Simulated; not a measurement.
# I2Na2O4H8, a composed functional: a self-consistent calculation at fixed positions

Program: an electronic-structure code (development build), plane waves with its own PAW datasets. The cell is strained, with displaced atoms. It was generated, and needn't be a real material.

## Input

Lengths are in Å, energies in eV and positions fractional. Keys for the starting density, mixing and convergence are left out.

```yaml
crystal:
  lattice:
    - [5.877533, 0.003684, -0.009308]
    - [-2.92192, 6.330475, 0.004461]
    - [-1.036373, -3.036318, 6.220189]
  atoms:
    - { symbol: I, position: [0.137772, 0.877636, 0.22266] }
    - { symbol: I, position: [0.859879, 0.121059, 0.774036] }
    - { symbol: Na, position: [0.823328, 0.635465, 0.478785] }
    - { symbol: Na, position: [0.17485, 0.356068, 0.516426] }
    - { symbol: O, position: [0.380281, 0.514141, 0.281401] }
    - { symbol: O, position: [0.616888, 0.484596, 0.71021] }
    - { symbol: O, position: [0.225049, 0.721636, 0.715042] }
    - { symbol: O, position: [0.791026, 0.285573, 0.296912] }
    - { symbol: H, position: [0.38748, 0.843509, 0.735466] }
    - { symbol: H, position: [0.618199, 0.15735, 0.272045] }
    - { symbol: H, position: [0.226108, 0.753964, 0.857975] }
    - { symbol: H, position: [0.791509, 0.259322, 0.146378] }
    - { symbol: H, position: [0.27093, 0.376095, 0.150082] }
    - { symbol: H, position: [0.721274, 0.619355, 0.84971] }
    - { symbol: H, position: [0.346379, 0.628092, 0.275962] }
    - { symbol: H, position: [0.65968, 0.366245, 0.716549] }
kpoints:
  mp_grid: { grid: [4, 3, 3], shift: [0.0, 0.0, 0.5] }
magnetization:
  spin_polarized: false
scf:
  occupations: { method: fermi_dirac }
  lower_state_search: "off"
hamiltonian:
  pseudopotentials: { kind: paw }
  xc:
    exchange: { pbe: { weight: 1.0, kappa: 1.271, mu: 0.1578 } }
    correlation: lda
basis:
  ecutwfc: 420
```

## Result

- Free energy: -20444.9378 eV per cell, -1277.8086 eV per atom (its zero depends on the PAW datasets)
- Energy extrapolated to zero smearing: -20444.9378 eV per cell
- Valence electrons: 84
- k-points at the start of the run: 19
- Spin: not polarised

Electrons near each atom are the smooth valence density's integral over a sphere (radii in Å: I 1.40, Na 1.40, O 0.95, H 0.66). The spheres may overlap, only waves up to 11 Å⁻¹ are summed, and the values aren't ionic charges.

| Atom | Electrons |
|---|---|
| I 1 | 15.20 |
| I 2 | 15.20 |
| Na 3 | 8.36 |
| Na 4 | 8.37 |
| O 5 | 6.10 |
| O 6 | 6.02 |
| O 7 | 6.09 |
| O 8 | 6.00 |
| H 9 | 1.18 |
| H 10 | 1.05 |
| H 11 | 1.11 |
| H 12 | 0.95 |
| H 13 | 1.10 |
| H 14 | 1.04 |
| H 15 | 1.23 |
| H 16 | 1.05 |

Long-wave Fourier components of the smooth valence density, as its integral over the cell times exp(-iG·r), in electrons:

| h k l | d, Å | Re | Im |
|---|---|---|---|
| 0 0 1 | 6.218 | -15.4 | -0.15 |
| 0 1 0 | 5.690 | -4.05 | -0.21 |
| 0 1 -1 | 5.595 | 6.59 | 0.34 |
| 1 -1 0 | 5.317 | -1.29 | 0.27 |
| 1 0 0 | 5.027 | 17.3 | -0.02 |
| 1 0 -1 | 4.772 | 13.6 | 0.00 |
| 1 -1 1 | 4.153 | -22.4 | -0.29 |
| 1 -1 -1 | 3.938 | 11.8 | 0.29 |
| 0 1 1 | 3.502 | 20.8 | 1.42 |
| 0 1 -2 | 3.435 | -18.3 | -0.32 |
| 1 1 -1 | 3.428 | 12.3 | 0.20 |
| 1 0 1 | 3.391 | -15.5 | -1.42 |
| 1 -2 1 | 3.320 | -22.7 | -0.32 |
| 1 -2 0 | 3.280 | -34.1 | 0.59 |

This state isn't known to be the ground state.
